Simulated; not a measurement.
# AuAl2, r2SCAN: a self-consistent calculation at fixed positions

Program: an electronic-structure code (development build), plane waves with its own PAW datasets. The cell is strained, with displaced atoms. It was generated, and needn't be a real material.

## Input

Lengths are in Å, energies in eV and positions fractional. Keys for the starting density, mixing and convergence are left out.

```yaml
crystal:
  lattice:
    - [0.025629, 2.928265, 2.977784]
    - [2.941888, -0.001698, 3.005111]
    - [2.943714, 2.957418, -0.003523]
  atoms:
    - { symbol: Au, position: [0.020125, 0.02744, 0.983266] }
    - { symbol: Al, position: [0.257096, 0.22352, 0.324029] }
    - { symbol: Al, position: [0.748344, 0.811526, 0.688076] }
kpoints:
  mp_grid: { grid: [5, 5, 5], shift: [0.5, 0.0, 0.0] }
magnetization:
  spin_polarized: false
scf:
  occupations: { method: gaussian, width: 0.0773 }
  lower_state_search: "off"
hamiltonian:
  pseudopotentials: { kind: paw }
  xc: r2scan
basis:
  ecutwfc: 500
```

## Result

- Free energy: -14244.9839 eV per cell, -4748.3280 eV per atom (its zero depends on the PAW datasets)
- Energy extrapolated to zero smearing: -14244.9827 eV per cell
- Valence electrons: 25
- k-points at the start of the run: 63
- Spin: not polarised

Electrons near each atom are the smooth valence density's integral over a sphere (radii in Å: Au 1.40, Al 1.40). The spheres may overlap, only waves up to 11 Å⁻¹ are summed, and the values aren't ionic charges.

| Atom | Electrons |
|---|---|
| Au 1 | 18.39 |
| Al 2 | 2.49 |
| Al 3 | 2.41 |

Long-wave Fourier components of the smooth valence density, as its integral over the cell times exp(-iG·r), in electrons:

| h k l | d, Å | Re | Im |
|---|---|---|---|
| 0 0 1 | 3.426 | 12.2 | 1.41 |
| 0 1 0 | 3.422 | 13.3 | -2.29 |
| 1 1 1 | 3.421 | 13.1 | -2.56 |
| 1 0 0 | 3.381 | 12.7 | -1.64 |
| 1 1 0 | 2.993 | 10.2 | -3.34 |
| 1 0 1 | 2.943 | 10.7 | -0.20 |
| 0 1 1 | 2.930 | 10.6 | -0.63 |
| 0 1 -1 | 2.110 | 7.02 | -2.06 |
| 1 2 1 | 2.102 | 6.91 | -2.66 |
| 2 1 1 | 2.088 | 6.83 | -2.30 |
| 1 1 2 | 2.086 | 7.12 | -0.59 |
| 1 0 -1 | 2.085 | 6.89 | -1.71 |
| 1 -1 0 | 2.067 | 7.09 | 0.31 |
| 1 2 0 | 1.806 | 5.15 | -2.63 |

This state isn't known to be the ground state.
